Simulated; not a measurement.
# Zn2W2O8, PBE: a self-consistent calculation at fixed positions

Program: an electronic-structure code (development build), plane waves with its own PAW datasets. The cell is strained, with displaced atoms. It was generated, and needn't be a real material.

## Input

Lengths are in Å, energies in eV and positions fractional. Keys for the starting density, mixing and convergence are left out.

```yaml
crystal:
  lattice:
    - [4.66092399, 0.01996589, -0.00455705]
    - [0.02433631, 5.64318351, 0.01394657]
    - [-0.05880109, 0.01178022, 4.8909695]
  atoms:
    - { symbol: Zn, position: [0.50350896, 0.68350526, 0.25179697] }
    - { symbol: Zn, position: [0.50109059, 0.31218228, 0.75122786] }
    - { symbol: W, position: [0.99960472, 0.1782428, 0.24962841], spin: 1.0 }
    - { symbol: W, position: [0.9978824, 0.8207138, 0.75033075], spin: 1.0 }
    - { symbol: O, position: [0.24176727, 0.3531354, 0.3878492] }
    - { symbol: O, position: [0.75720759, 0.35626493, 0.11059249] }
    - { symbol: O, position: [0.75590319, 0.6453312, 0.60923543] }
    - { symbol: O, position: [0.24847953, 0.64077952, 0.88861826] }
    - { symbol: O, position: [0.20022351, 0.89508571, 0.47687036] }
    - { symbol: O, position: [0.80516266, 0.89504032, 0.02041353] }
    - { symbol: O, position: [0.79794666, 0.10834012, 0.52397157] }
    - { symbol: O, position: [0.19715831, 0.11067524, 0.9731664] }
kpoints:
  mp_grid: { grid: [4, 3, 4], shift: [0.5, 0.0, 0.0] }
magnetization:
  spin_polarized: true
scf:
  occupations: { method: gaussian, width: 0.0364 }
hamiltonian:
  pseudopotentials: { kind: paw }
  xc: pbe
basis:
  ecutwfc: 420
```

## Result

- Free energy: -31943.3851 eV per cell, -2661.9488 eV per atom (its zero depends on the PAW datasets)
- Energy extrapolated to zero smearing: -31943.3851 eV per cell
- Valence electrons: 100
- k-points at the start of the run: 24
- Spin: collinear, with every site's spin moment under 0.01 μB

Electrons near each atom are the smooth valence density's integral over a sphere (radii in Å: Zn 1.40, W 1.40, O 0.95). The spheres may overlap, only waves up to 11 Å⁻¹ are summed, and the values aren't ionic charges.

| Atom | Electrons |
|---|---|
| Zn 1 | 11.12 |
| Zn 2 | 11.15 |
| W 3 | 15.88 |
| W 4 | 15.80 |
| O 5 | 5.98 |
| O 6 | 5.99 |
| O 7 | 5.97 |
| O 8 | 5.93 |
| O 9 | 6.00 |
| O 10 | 6.05 |
| O 11 | 6.01 |
| O 12 | 6.01 |

Long-wave Fourier components of the smooth valence density, as its integral over the cell times exp(-iG·r), in electrons:

| h k l | d, Å | Re | Im |
|---|---|---|---|
| 0 1 0 | 5.643 | 5.08 | -0.44 |
| 0 0 1 | 4.891 | -0.02 | 0.20 |
| 1 0 0 | 4.660 | 7.97 | 0.41 |
| 0 1 1 | 3.705 | -7.28 | 0.00 |
| 0 1 -1 | 3.687 | 6.90 | -0.58 |
| 1 1 0 | 3.609 | 18.6 | -0.05 |
| 1 -1 0 | 3.578 | 19.2 | 0.09 |
| 1 0 -1 | 3.396 | 0.18 | 0.05 |
| 1 0 1 | 3.352 | 0.28 | -0.18 |
| 1 1 -1 | 2.913 | 28.2 | 0.38 |
| 1 -1 -1 | 2.906 | -27.2 | 0.36 |
| 1 1 1 | 2.894 | -27.0 | 0.26 |
| 1 -1 1 | 2.870 | 26.9 | -0.03 |
| 0 2 0 | 2.821 | -20.0 | -0.53 |

This state isn't known to be the ground state.
